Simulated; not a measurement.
# Cu4Sb4S8, a composed functional: a self-consistent calculation at fixed positions

Program: an electronic-structure code (development build), plane waves with its own PAW datasets. The cell is a slab in vacuum. It was generated, and needn't be a real material.

## Input

Lengths are in Å, energies in eV and positions fractional. Keys for the starting density, mixing and convergence are left out.

```yaml
crystal:
  lattice:
    - [7.122188, 0.0, 0.0]
    - [0.491988, 14.899199, 0.0]
    - [0.0, 0.0, 19.55825518]
  atoms:
    - { symbol: Cu, position: [0.172299, 0.173189, 0.45844482] }
    - { symbol: Cu, position: [0.049833, 0.675627, 0.54319991] }
    - { symbol: Cu, position: [0.554316, 0.335443, 0.5451056] }
    - { symbol: Cu, position: [0.675553, 0.826185, 0.46104668] }
    - { symbol: Sb, position: [0.69216, 0.059448, 0.4602294] }
    - { symbol: Sb, position: [0.533086, 0.560927, 0.54075587] }
    - { symbol: Sb, position: [0.063507, 0.434808, 0.55045621] }
    - { symbol: Sb, position: [0.162812, 0.933591, 0.45142447] }
    - { symbol: S, position: [0.127327, 0.096033, 0.56526495] }
    - { symbol: S, position: [0.099015, 0.595509, 0.43645869] }
    - { symbol: S, position: [0.787062, 0.408472, 0.48000746] }
    - { symbol: S, position: [0.45724, 0.906659, 0.52179275] }
    - { symbol: S, position: [0.634193, 0.182174, 0.56540091] }
    - { symbol: S, position: [0.598452, 0.680439, 0.4345991] }
    - { symbol: S, position: [0.26668, 0.319085, 0.47765641] }
    - { symbol: S, position: [0.960006, 0.820324, 0.5261706] }
kpoints:
  mp_grid: { grid: [3, 2, 1], shift: [0.5, 0.0, 0.0] }
magnetization:
  spin_polarized: false
scf:
  occupations: { method: fermi_dirac }
  lower_state_search: "off"
hamiltonian:
  pseudopotentials: { kind: paw }
  xc: { exchange: { pbe: 0.18, b88: 0.82 }, correlation: lyp }
efield:
  axis: 3
  dipole_correction: true
  amplitude: -0.179
basis:
  ecutwfc: 420
```

## Result

- Free energy: -59762.6127 eV per cell, -3735.1633 eV per atom (its zero depends on the PAW datasets)
- Energy extrapolated to zero smearing: -59762.3482 eV per cell
- Valence electrons: 184
- k-points at the start of the run: 4
- Spin: not polarised

Electrons near each atom are the smooth valence density's integral over a sphere (radii in Å: Cu 1.40, Sb 1.40, S 1.32). The spheres may overlap, only waves up to 11 Å⁻¹ are summed, and the values aren't ionic charges.

| Atom | Electrons |
|---|---|
| Cu 1 | 18.17 |
| Cu 2 | 18.24 |
| Cu 3 | 18.29 |
| Cu 4 | 18.44 |
| Sb 5 | 12.73 |
| Sb 6 | 12.75 |
| Sb 7 | 12.88 |
| Sb 8 | 12.81 |
| S 9 | 4.93 |
| S 10 | 4.92 |
| S 11 | 5.16 |
| S 12 | 5.16 |
| S 13 | 5.02 |
| S 14 | 5.02 |
| S 15 | 5.18 |
| S 16 | 5.21 |

Long-wave Fourier components of the smooth valence density, as its integral over the cell times exp(-iG·r), in electrons:

| h k l | d, Å | Re | Im |
|---|---|---|---|
| 0 0 1 | 19.558 | -174 | 1.53 |
| 0 1 0 | 14.899 | -0.76 | 0.88 |
| 0 1 1 | 11.852 | 5.59 | -16.8 |
| 0 1 -1 | 11.852 | -4.44 | 14.9 |
| 0 0 2 | 9.779 | 147 | -2.62 |
| 0 1 2 | 8.175 | -8.37 | 31.4 |
| 0 1 -2 | 8.175 | 8.23 | -29.0 |
| 0 2 0 | 7.450 | -8.02 | 2.26 |
| 1 0 0 | 7.118 | 2.72 | -0.74 |
| 0 2 1 | 6.962 | 7.09 | -3.18 |
| 0 2 -1 | 6.962 | 8.84 | -3.11 |
| 1 0 1 | 6.689 | -2.36 | -0.07 |
| 1 0 -1 | 6.689 | -2.31 | 0.95 |
| 0 0 3 | 6.519 | -109 | 2.97 |

This state isn't known to be the ground state.
